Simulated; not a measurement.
# As2C6N6, r2SCAN: a self-consistent calculation at fixed positions

Program: an electronic-structure code (development build), plane waves with its own PAW datasets. The cell is strained, with displaced atoms. It was generated, and needn't be a real material.

## Input

Lengths are in Å, energies in eV and positions fractional. Keys for the starting density, mixing and convergence are left out.

```yaml
crystal:
  lattice:
    - [4.541361, 3.46343, -0.03286]
    - [4.626426, -3.576726, 0.076117]
    - [1.687196, 0.116837, -8.733611]
  atoms:
    - { symbol: As, position: [0.296779, 0.285151, 0.743044] }
    - { symbol: As, position: [0.714386, 0.721239, 0.25545] }
    - { symbol: C, position: [0.464017, 0.011104, 0.636064] }
    - { symbol: C, position: [0.980059, 0.539906, 0.353013] }
    - { symbol: "N", position: [0.370414, 0.989096, 0.057942] }
    - { symbol: "N", position: [0.020952, 0.626722, 0.946899] }
    - { symbol: C, position: [0.990956, 0.247285, 0.743724] }
    - { symbol: C, position: [0.763757, 0.012432, 0.256735] }
    - { symbol: "N", position: [0.78312, 0.228631, 0.747585] }
    - { symbol: "N", position: [0.772441, 0.210902, 0.248823] }
    - { symbol: "N", position: [0.520627, 0.86727, 0.555102] }
    - { symbol: "N", position: [0.137282, 0.489078, 0.441824] }
    - { symbol: C, position: [0.353911, 0.051596, 0.934857] }
    - { symbol: C, position: [0.921178, 0.650307, 0.073476] }
kpoints:
  mp_grid: { grid: [4, 3, 2], shift: [0.0, 0.5, 0.0] }
magnetization:
  spin_polarized: false
scf:
  occupations: { method: cold, width: 0.1468 }
  lower_state_search: "off"
hamiltonian:
  pseudopotentials: { kind: paw }
  xc: r2scan
total_charge: 2
basis:
  ecutwfc: 500
```

## Result

- Free energy: -13532.8530 eV per cell, -966.6324 eV per atom (its zero depends on the PAW datasets)
- Energy extrapolated to zero smearing: -13532.8467 eV per cell
- Valence electrons: 82
- k-points at the start of the run: 14
- Spin: not polarised

Electrons near each atom are the smooth valence density's integral over a sphere (radii in Å: As 1.40, C 1.06, N 1.02). The spheres may overlap, only waves up to 11 Å⁻¹ are summed, and the values aren't ionic charges.

| Atom | Electrons |
|---|---|
| As 1 | 14.26 |
| As 2 | 14.54 |
| C 3 | 4.75 |
| C 4 | 4.31 |
| N 5 | 5.28 |
| N 6 | 5.09 |
| C 7 | 4.49 |
| C 8 | 4.70 |
| N 9 | 5.01 |
| N 10 | 5.14 |
| N 11 | 5.27 |
| N 12 | 4.92 |
| C 13 | 4.68 |
| C 14 | 4.57 |

Long-wave Fourier components of the smooth valence density, as its integral over the cell times exp(-iG·r), in electrons:

| h k l | d, Å | Re | Im |
|---|---|---|---|
| 0 0 1 | 8.738 | 0.65 | -0.54 |
| 0 1 0 | 5.627 | 1.22 | -3.44 |
| 1 0 0 | 5.466 | -0.70 | 4.33 |
| 1 0 1 | 4.949 | 30.6 | -6.26 |
| 0 1 1 | 4.940 | 30.5 | 4.45 |
| 0 1 -1 | 4.546 | -23.2 | -0.99 |
| 1 1 0 | 4.503 | -34.7 | 1.18 |
| 1 0 -1 | 4.373 | -22.3 | 2.61 |
| 0 0 2 | 4.369 | -22.4 | -0.84 |
| 1 1 1 | 4.345 | -1.63 | 0.27 |
| 1 1 -1 | 3.731 | 3.02 | -1.09 |
| 1 0 2 | 3.666 | 1.89 | -5.24 |
| 0 1 2 | 3.614 | 1.29 | 4.90 |
| 1 -1 0 | 3.518 | -1.25 | 1.81 |

This state isn't known to be the ground state.
